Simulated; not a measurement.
# CrS2Li, PBE: a self-consistent calculation at fixed positions

Program: an electronic-structure code (development build), plane waves with its own PAW datasets. The cell is strained, with displaced atoms. It was generated, and needn't be a real material.

## Input

Lengths are in Å, energies in eV and positions fractional. Keys for the starting density, mixing and convergence are left out.

```yaml
crystal:
  lattice:
    - [1.830397, 3.042966, -0.083242]
    - [-1.746444, 2.994495, -0.068396]
    - [-0.025862, -0.152501, 6.331297]
  atoms:
    - { symbol: Cr, position: [0.977189, 0.991696, 0.005944], spin: 3, spin_axis: [1.0, 0.0, 0.0] }
    - { symbol: S, position: [0.280477, 0.343589, 0.224391] }
    - { symbol: S, position: [0.543158, 0.654959, 0.742788] }
    - { symbol: Li, position: [0.011679, 0.959985, 0.463976] }
kpoints:
  mp_grid: { grid: [6, 6, 3], shift: [0.0, 0.0, 0.0] }
magnetization:
  noncollinear: true
  spin_orbit: false
  spin_spiral: { q: [0.24, 0.436, -0.381] }
scf:
  occupations: { method: gaussian, width: 0.1563 }
hamiltonian:
  pseudopotentials: { kind: paw }
  xc: pbe
basis:
  ecutwfc: 420
```

## Result

- Free energy: -5389.9244 eV per cell, -1347.4811 eV per atom (its zero depends on the PAW datasets)
- Energy extrapolated to zero smearing: -5389.9243 eV per cell
- Valence electrons: 29
- k-points at the start of the run: 56
- Spin: spinor wavefunctions

Electrons near each atom are the smooth valence density's integral over a sphere (radii in Å: Cr 1.40, S 1.32, Li 1.40). The spheres may overlap, only waves up to 11 Å⁻¹ are summed, and the values aren't ionic charges. The spin moments are the program's own, under a smooth weight round each atom that overlaps its neighbours', so an atom can show some of a neighbour's spin and they needn't add up to the total. Each is in the spiral's frame at its atom.

| Atom | Electrons | Spin moment (x, y, z), μB |
|---|---|---|
| Cr 1 | 13.10 | 2.62, 0.00, 0.00 |
| S 2 | 5.42 | 0.00, -0.02, 0.00 |
| S 3 | 5.26 | -0.02, -0.01, 0.00 |
| Li 4 | 2.81 | 0.00, 0.00, 0.00 |

Long-wave Fourier components of the smooth valence density, as the integral over the cell of the density times exp(-iG·r), in electrons:

| h k l | d, Å | Re | Im |
|---|---|---|---|
| 0 0 1 | 6.325 | 10.6 | -0.94 |
| 0 0 2 | 3.163 | 5.64 | -1.08 |
| 1 0 0 | 3.113 | 8.07 | -0.86 |
| 0 1 0 | 3.040 | 8.16 | 0.94 |
| 1 1 0 | 3.015 | 9.95 | 1.51 |
| 1 0 -1 | 2.829 | 10.1 | 3.60 |
| 1 1 -1 | 2.775 | 2.82 | 0.13 |
| 0 1 -1 | 2.760 | 10.6 | 0.38 |
| 1 0 1 | 2.759 | 4.27 | -1.50 |
| 0 1 1 | 2.720 | 3.44 | -1.07 |
| 1 1 1 | 2.671 | 10.0 | 3.09 |
| 1 0 -2 | 2.255 | 10.4 | 1.47 |
| 1 1 -2 | 2.238 | 8.95 | 1.61 |
| 0 1 -2 | 2.212 | 10.3 | 0.35 |

This state isn't known to be the ground state.
